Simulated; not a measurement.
# Pd2SnMn, r2SCAN: a self-consistent calculation at fixed positions

Program: an electronic-structure code (development build), plane waves with its own PAW datasets. The cell is a slab in vacuum. It was generated, and needn't be a real material.

## Input

Lengths are in Å, energies in eV and positions fractional. Keys for the starting density, mixing and convergence are left out.

```yaml
crystal:
  lattice:
    - [4.552619, 0.0, 0.0]
    - [-2.453207, 3.837412, 0.0]
    - [0.0, 0.0, 19.88975509]
  atoms:
    - { symbol: Pd, position: [0.308433, 0.68803, 0.52510754] }
    - { symbol: Sn, position: [0.962792, 0.990221, 0.57264431] }
    - { symbol: Mn, position: [0.614139, 0.351208, 0.4742044] }
    - { symbol: Pd, position: [0.966159, 0.037215, 0.42735569] }
kpoints:
  mp_grid: { grid: [5, 5, 1], shift: [0.5, 0.5, 0.0] }
magnetization:
  spin_polarized: false
scf:
  occupations: { method: gaussian, width: 0.2909 }
  lower_state_search: "off"
hamiltonian:
  pseudopotentials: { kind: paw }
  xc: r2scan
efield:
  axis: 3
  dipole_correction: true
basis:
  ecutwfc: 500
```

## Result

- Free energy: -23909.3620 eV per cell, -5977.3405 eV per atom (its zero depends on the PAW datasets)
- Energy extrapolated to zero smearing: -23909.2101 eV per cell
- Valence electrons: 65
- k-points at the start of the run: 13
- Spin: not polarised

Electrons near each atom are the smooth valence density's integral over a sphere (radii in Å: Pd 1.40, Sn 1.40, Mn 1.40). The spheres may overlap, only waves up to 11 Å⁻¹ are summed, and the values aren't ionic charges.

| Atom | Electrons |
|---|---|
| Pd 1 | 17.24 |
| Sn 2 | 12.12 |
| Mn 3 | 14.01 |
| Pd 4 | 17.06 |

Long-wave Fourier components of the smooth valence density, as its integral over the cell times exp(-iG·r), in electrons:

| h k l | d, Å | Re | Im |
|---|---|---|---|
| 0 0 1 | 19.890 | -60.6 | -1.37 |
| 0 0 2 | 9.945 | 48.6 | 2.46 |
| 0 0 3 | 6.630 | -32.5 | -2.99 |
| 0 0 4 | 4.972 | 16.0 | 2.79 |
| 1 -1 0 | 3.994 | 11.2 | 5.44 |
| 0 0 5 | 3.978 | -2.52 | -1.87 |
| 1 -1 1 | 3.916 | -10.5 | -7.25 |
| 1 -1 -1 | 3.916 | -7.47 | -1.99 |
| 0 1 0 | 3.837 | 10.8 | 0.72 |
| 1 0 0 | 3.836 | 9.01 | -0.01 |
| 0 1 1 | 3.768 | -13.6 | -2.16 |
| 0 1 -1 | 3.768 | -3.43 | 0.34 |
| 1 0 1 | 3.766 | -3.31 | -0.61 |
| 1 0 -1 | 3.766 | -10.3 | 1.51 |

This state isn't known to be the ground state.
